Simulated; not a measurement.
# Ta2Pd4, PBE: a self-consistent calculation at fixed positions

Program: an electronic-structure code (development build), plane waves with its own PAW datasets. The cell is a known structure type with other elements put in, then strained and with its atoms displaced. It was generated, and needn't be a real material.

## Input

Lengths are in Å, energies in eV and positions fractional. Keys for the starting density, mixing and convergence are left out.

```yaml
crystal:
  lattice:
    - [-0.010723, 4.800755, -0.051738]
    - [4.261493, -2.409793, -0.023962]
    - [0.056265, 0.051295, -4.836239]
  atoms:
    - { symbol: Ta, position: [0.201335, 0.990409, 0.72308] }
    - { symbol: Ta, position: [0.775201, 0.006166, 0.231951] }
    - { symbol: Pd, position: [0.835437, 0.337553, 0.695582] }
    - { symbol: Pd, position: [0.126844, 0.685485, 0.223743] }
    - { symbol: Pd, position: [0.493977, 0.380223, 0.210926] }
    - { symbol: Pd, position: [0.537317, 0.718895, 0.757063] }
kpoints:
  mp_grid: { grid: [4, 4, 4], shift: [0.0, 0.5, 0.0] }
magnetization:
  spin_polarized: false
scf:
  occupations: { method: fermi_dirac }
  lower_state_search: "off"
hamiltonian:
  pseudopotentials: { kind: paw }
  xc: pbe
basis:
  ecutwfc: 420
```

## Result

- Free energy: -47757.9752 eV per cell, -7959.6625 eV per atom (its zero depends on the PAW datasets)
- Energy extrapolated to zero smearing: -47757.9026 eV per cell
- Valence electrons: 98
- k-points at the start of the run: 32
- Spin: not polarised

Electrons near each atom are the smooth valence density's integral over a sphere (radii in Å: Ta 1.40, Pd 1.40). The spheres may overlap, only waves up to 11 Å⁻¹ are summed, and the values aren't ionic charges.

| Atom | Electrons |
|---|---|
| Ta 1 | 11.06 |
| Ta 2 | 11.08 |
| Pd 3 | 17.47 |
| Pd 4 | 17.49 |
| Pd 5 | 17.43 |
| Pd 6 | 17.54 |

Long-wave Fourier components of the smooth valence density, as the integral over the cell of the density times exp(-iG·r), in electrons:

| h k l | d, Å | Re | Im |
|---|---|---|---|
| 0 0 1 | 4.834 | 1.22 | -0.33 |
| 0 1 0 | 4.255 | -8.51 | 5.41 |
| 1 -1 0 | 4.189 | -7.64 | -1.51 |
| 1 0 0 | 4.172 | -6.79 | 5.12 |
| 0 1 1 | 3.232 | -1.18 | 8.78 |
| 1 0 1 | 3.207 | -12.9 | -4.63 |
| 1 -1 1 | 3.177 | -5.03 | -3.53 |
| 0 1 -1 | 3.158 | -1.42 | -1.22 |
| 1 -1 -1 | 3.155 | 14.0 | 3.09 |
| 1 0 -1 | 3.112 | 4.07 | -1.46 |
| 1 -2 0 | 2.447 | 13.5 | 5.45 |
| 1 1 0 | 2.437 | 17.1 | -2.12 |
| 0 0 2 | 2.417 | -43.2 | -15.3 |
| 2 -1 0 | 2.400 | -34.9 | -6.89 |

This state isn't known to be the ground state.
